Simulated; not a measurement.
# CuO2Ca2Rh2, r2SCAN: a self-consistent calculation at fixed positions

Program: an electronic-structure code (development build), plane waves with its own PAW datasets. The cell is a known structure type with other elements put in, then strained and with its atoms displaced. It was generated, and needn't be a real material.

## Input

Lengths are in Å, energies in eV and positions fractional. Keys for the starting density, mixing and convergence are left out.

```yaml
crystal:
  lattice:
    - [0.074534, 3.522404, 0.070318]
    - [3.730867, 0.074534, 0.003746]
    - [1.894355, 1.641828, -7.835757]
  atoms:
    - { symbol: Cu, position: [0.020181, 0.994338, 0.983093], spin: 1.0 }
    - { symbol: O, position: [0.495433, 0.024701, 0.009817], spin: 0.0 }
    - { symbol: O, position: [0.009051, 0.555128, 0.984196], spin: 0.0 }
    - { symbol: Ca, position: [0.396648, 0.425946, 0.181638], spin: 0.0 }
    - { symbol: Ca, position: [0.560957, 0.579161, 0.823027], spin: 0.0 }
    - { symbol: Rh, position: [0.161252, 0.19894, 0.651139], spin: -1.0 }
    - { symbol: Rh, position: [0.816153, 0.822879, 0.320933], spin: 1.0 }
kpoints:
  mp_grid: { grid: [5, 5, 3], shift: [0.5, 0.0, 0.0] }
magnetization:
  spin_polarized: true
scf:
  occupations: { method: gaussian, width: 0.0153 }
hamiltonian:
  pseudopotentials: { kind: paw }
  xc: r2scan
basis:
  ecutwfc: 500
```

## Result

- Free energy: -24239.4628 eV per cell, -3462.7804 eV per atom (its zero depends on the PAW datasets)
- Energy extrapolated to zero smearing: -24239.4627 eV per cell
- Valence electrons: 85
- k-points at the start of the run: 38
- Spin: collinear
- Total spin moment of the cell: about -1.6 μB

Electrons near each atom are the smooth valence density's integral over a sphere (radii in Å: Cu 1.40, O 0.95, Ca 1.40, Rh 1.40). The spheres may overlap, only waves up to 11 Å⁻¹ are summed, and the values aren't ionic charges. The spin moments are the program's own, from other spheres that don't overlap.

| Atom | Electrons | Spin moment, μB |
|---|---|---|
| Cu 1 | 20.76 | -0.16 |
| O 2 | 5.89 | -0.05 |
| O 3 | 5.96 | -0.05 |
| Ca 4 | 8.89 | 0.01 |
| Ca 5 | 8.94 | 0.02 |
| Rh 6 | 16.00 | -0.74 |
| Rh 7 | 16.06 | -0.63 |

Long-wave Fourier components of the smooth valence density, as its integral over the cell times exp(-iG·r), in electrons:

| h k l | d, Å | Re | Im |
|---|---|---|---|
| 0 0 1 | 7.868 | 21.2 | 0.62 |
| 0 0 2 | 3.934 | 4.71 | 1.85 |
| 0 1 0 | 3.629 | 13.5 | 1.02 |
| 0 1 1 | 3.627 | 19.9 | 2.93 |
| 1 0 0 | 3.463 | 15.5 | -3.01 |
| 1 0 1 | 3.405 | 17.3 | 0.74 |
| 0 1 -1 | 3.040 | -6.09 | 3.85 |
| 0 1 2 | 3.038 | -5.32 | 0.59 |
| 1 0 -1 | 2.977 | -6.61 | -3.99 |
| 1 0 2 | 2.869 | -4.25 | -2.61 |
| 0 0 3 | 2.623 | 29.4 | 10.1 |
| 1 1 1 | 2.613 | 33.9 | 4.88 |
| 1 -1 0 | 2.508 | 32.5 | -0.10 |
| 1 1 0 | 2.502 | -0.76 | 1.42 |

This state isn't known to be the ground state.
